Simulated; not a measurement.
# Co2F4H2, LDA +U: a self-consistent calculation at fixed positions

Program: an electronic-structure code (development build), plane waves with its own PAW datasets. The cell is a known structure type with other elements put in, at an estimated volume. It was generated, and needn't be a real material.

## Input

Lengths are in Å, energies in eV and positions fractional. Keys for the starting density, mixing and convergence are left out.

```yaml
crystal:
  lattice:
    - [1.49119037, 2.58281901, 0.0]
    - [4.4735711, -2.58281901, 0.0]
    - [-1.49119037, 0.8609357, 4.58532348]
  atoms:
    - { symbol: Co, position: [0.0, 0.0, 0.0], spin: 3.0 }
    - { symbol: Co, position: [0.5, 0.5, 0.0], spin: -3.0 }
    - { symbol: F, position: [0.0, 0.4051, 0.2153] }
    - { symbol: F, position: [0.5, 0.9051, 0.2153] }
    - { symbol: F, position: [0.0, 0.5949, 0.7847] }
    - { symbol: F, position: [0.5, 0.0949, 0.7847] }
    - { symbol: H, position: [0.0, 0.5, 0.5] }
    - { symbol: H, position: [0.5, 0.0, 0.5] }
kpoints:
  mp_grid: { grid: [6, 4, 4], shift: [0.5, 0.0, 0.5] }
magnetization:
  spin_polarized: true
scf:
  occupations: { method: fermi_dirac }
hamiltonian:
  pseudopotentials: { kind: paw }
  xc: lda
  hubbard:
    projectors: all-electron-ortho-atomic
    sites:
      - { species: Co, l: d, u_eff: 3.21 }
      - { species: F, l: p, u_eff: 0.0 }
    v: [{ species: [Co, F], l: [d, p], v: 1.2, r_cut: 2.382 }]
basis:
  ecutwfc: 420
```

## Result

- Free energy: -13324.9156 eV per cell, -1665.6145 eV per atom (its zero depends on the PAW datasets)
- Energy extrapolated to zero smearing: -13324.8890 eV per cell
- Valence electrons: 64
- k-points at the start of the run: 24
- Spin: collinear
- Total spin moment of the cell: about 0.0 μB

Electrons near each atom are the smooth valence density's integral over a sphere (radii in Å: Co 1.39, F 0.96, H 0.66). The spheres may overlap, only waves up to 11 Å⁻¹ are summed, and the values aren't ionic charges. The spin moments are the program's own, from other spheres that don't overlap.

| Atom | Electrons | Spin moment, μB |
|---|---|---|
| Co 1 | 17.26 | 1.80 |
| Co 2 | 17.26 | -1.80 |
| F 3 | 6.76 | -0.02 |
| F 4 | 6.76 | 0.02 |
| F 5 | 6.76 | -0.02 |
| F 6 | 6.76 | 0.02 |
| H 7 | 0.57 | 0.00 |
| H 8 | 0.57 | 0.00 |

Long-wave Fourier components of the smooth valence density, as its integral over the cell times exp(-iG·r), in electrons:

| h k l | d, Å | Re | Im |
|---|---|---|---|
| 0 0 1 | 4.585 | 33.6 | 0.00 |
| 1 1 0 | 2.538 | 6.35 | 0.00 |
| 1 -1 0 | 2.538 | 6.35 | 0.00 |
| 0 2 -1 | 2.538 | 6.35 | 0.00 |
| 0 2 0 | 2.418 | 30.1 | 0.00 |
| 1 1 -1 | 2.418 | 30.2 | 0.00 |
| 1 -1 1 | 2.418 | 30.2 | 0.00 |
| 0 0 2 | 2.293 | 5.79 | 0.00 |
| 1 1 1 | 2.065 | 8.77 | 0.00 |
| 1 -1 -1 | 2.065 | 8.77 | 0.00 |
| 0 2 -2 | 2.065 | 8.79 | 0.00 |
| 0 2 1 | 1.883 | 32.4 | 0.00 |
| 1 -1 2 | 1.883 | 32.5 | 0.00 |
| 1 1 -2 | 1.883 | 32.5 | 0.00 |

This state isn't known to be the ground state.
